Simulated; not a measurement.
# Tm2B4Co6, PBE: a self-consistent calculation at fixed positions

Program: an electronic-structure code (development build), plane waves with its own PAW datasets. The cell is a slab in vacuum. It was generated, and needn't be a real material.

## Input

Lengths are in Å, energies in eV and positions fractional. Keys for the starting density, mixing and convergence are left out.

```yaml
crystal:
  lattice:
    - [4.969346, 0.0, 0.0]
    - [0.005745, 3.05167, 0.0]
    - [0.0, 0.0, 16.853337]
  atoms:
    - { symbol: Tm, position: [0.563483, 0.015728, 0.241406] }
    - { symbol: Tm, position: [0.069005, 0.961013, 0.486835] }
    - { symbol: B, position: [0.11683, 0.947199, 0.130873] }
    - { symbol: B, position: [0.565418, 0.920991, 0.396479] }
    - { symbol: B, position: [0.583724, 0.017072, 0.053769] }
    - { symbol: B, position: [0.070502, 0.927161, 0.317947] }
    - { symbol: Co, position: [0.078345, 0.459305, 0.221308] }
    - { symbol: Co, position: [0.563622, 0.490467, 0.482419] }
    - { symbol: Co, position: [0.837756, 0.436891, 0.09384] }
    - { symbol: Co, position: [0.280593, 0.452683, 0.353725] }
    - { symbol: Co, position: [0.308267, 0.458038, 0.100956] }
    - { symbol: Co, position: [0.835409, 0.461497, 0.353306] }
kpoints:
  mp_grid: { grid: [4, 6, 1], shift: [0.5, 0.5, 0.0] }
magnetization:
  spin_polarized: false
scf:
  occupations: { method: fermi_dirac }
  lower_state_search: "off"
hamiltonian:
  pseudopotentials: { kind: paw }
  xc: pbe
basis:
  ecutwfc: 420
```

## Result

- Free energy: -57201.7625 eV per cell, -4766.8135 eV per atom (its zero depends on the PAW datasets)
- Energy extrapolated to zero smearing: -57201.2277 eV per cell
- Valence electrons: 160
- k-points at the start of the run: 12
- Spin: not polarised

Electrons near each atom are the smooth valence density's integral over a sphere (radii in Å: Tm 1.40, B 1.15, Co 1.39). The spheres may overlap, only waves up to 11 Å⁻¹ are summed, and the values aren't ionic charges.

| Atom | Electrons |
|---|---|
| Tm 1 | 21.11 |
| Tm 2 | 20.97 |
| B 3 | 3.24 |
| B 4 | 2.96 |
| B 5 | 2.60 |
| B 6 | 3.27 |
| Co 7 | 17.19 |
| Co 8 | 16.74 |
| Co 9 | 17.04 |
| Co 10 | 17.59 |
| Co 11 | 17.45 |
| Co 12 | 17.51 |

Long-wave Fourier components of the smooth valence density, as the integral over the cell of the density times exp(-iG·r), in electrons:

| h k l | d, Å | Re | Im |
|---|---|---|---|
| 0 0 1 | 16.853 | -26.6 | -96.5 |
| 0 0 2 | 8.427 | 3.67 | 0.24 |
| 0 0 3 | 5.618 | -22.2 | -23.2 |
| 1 0 0 | 4.969 | 6.07 | -5.40 |
| 1 0 1 | 4.766 | -6.01 | 0.20 |
| 1 0 -1 | 4.766 | 0.42 | 2.91 |
| 1 0 2 | 4.280 | 3.41 | -1.28 |
| 1 0 -2 | 4.280 | 7.79 | 0.93 |
| 0 0 4 | 4.213 | 8.99 | -9.91 |
| 1 0 3 | 3.722 | -5.29 | -1.38 |
| 1 0 -3 | 3.722 | -1.84 | 12.6 |
| 0 0 5 | 3.371 | -36.3 | -13.1 |
| 1 0 4 | 3.214 | -4.81 | 3.00 |
| 1 0 -4 | 3.214 | -10.7 | 4.86 |

This state isn't known to be the ground state. Spin polarisation was switched off, and a magnetic state may lie much lower.
